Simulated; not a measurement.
# MoCl6K2, r2SCAN: a self-consistent calculation at fixed positions

Program: an electronic-structure code (development build), plane waves with its own PAW datasets. The cell is strained, with displaced atoms. It was generated, and needn't be a real material.

## Input

Lengths are in Å, energies in eV and positions fractional. Keys for the starting density, mixing and convergence are left out.

```yaml
crystal:
  lattice:
    - [0.109309, 5.07556, 4.991811]
    - [4.988082, 0.020557, 5.080563]
    - [4.925553, 5.101784, 0.083086]
  atoms:
    - { symbol: Mo, position: [0.027968, 0.004112, 0.971201] }
    - { symbol: Cl, position: [0.782323, 0.229816, 0.234375] }
    - { symbol: Cl, position: [0.212541, 0.761509, 0.223302] }
    - { symbol: Cl, position: [0.231778, 0.75273, 0.786047] }
    - { symbol: Cl, position: [0.752357, 0.260175, 0.737796] }
    - { symbol: Cl, position: [0.225455, 0.228884, 0.757027] }
    - { symbol: Cl, position: [0.762386, 0.781795, 0.224802] }
    - { symbol: K, position: [0.280456, 0.239363, 0.264517] }
    - { symbol: K, position: [0.746233, 0.753904, 0.736244] }
kpoints:
  mp_grid: { grid: [3, 3, 3], shift: [0.0, 0.0, 0.0] }
magnetization:
  spin_polarized: false
scf:
  occupations: { method: fermi_dirac }
  lower_state_search: "off"
hamiltonian:
  pseudopotentials: { kind: paw }
  xc: r2scan
basis:
  ecutwfc: 500
```

## Result

- Free energy: -14566.9489 eV per cell, -1618.5499 eV per atom (its zero depends on the PAW datasets)
- Energy extrapolated to zero smearing: -14566.7952 eV per cell
- Valence electrons: 74
- k-points at the start of the run: 14
- Spin: not polarised

Electrons near each atom are the smooth valence density's integral over a sphere (radii in Å: Mo 1.40, Cl 1.28, K 1.40). The spheres may overlap, only waves up to 11 Å⁻¹ are summed, and the values aren't ionic charges.

| Atom | Electrons |
|---|---|
| Mo 1 | 13.04 |
| Cl 2 | 6.26 |
| Cl 3 | 6.34 |
| Cl 4 | 6.38 |
| Cl 5 | 6.21 |
| Cl 6 | 6.42 |
| Cl 7 | 6.26 |
| K 8 | 7.78 |
| K 9 | 7.78 |

Long-wave Fourier components of the smooth valence density, as its integral over the cell times exp(-iG·r), in electrons:

| h k l | d, Å | Re | Im |
|---|---|---|---|
| 1 1 1 | 5.845 | 18.6 | 0.15 |
| 0 1 0 | 5.813 | 15.0 | -0.34 |
| 0 0 1 | 5.714 | 13.5 | 1.93 |
| 1 0 0 | 5.674 | 14.3 | -1.45 |
| 1 0 1 | 5.078 | 8.70 | -1.44 |
| 1 1 0 | 4.992 | 8.28 | -0.81 |
| 0 1 1 | 4.900 | 8.12 | 2.36 |
| 0 1 -1 | 3.562 | 11.8 | 1.85 |
| 1 2 1 | 3.559 | 12.1 | -0.35 |
| 2 1 1 | 3.558 | 12.0 | -7.34 |
| 1 1 2 | 3.543 | 11.9 | 0.26 |
| 1 -1 0 | 3.510 | 11.7 | -2.60 |
| 1 0 -1 | 3.438 | 11.5 | -4.07 |
| 2 1 2 | 3.064 | 4.01 | -0.48 |

This state isn't known to be the ground state.
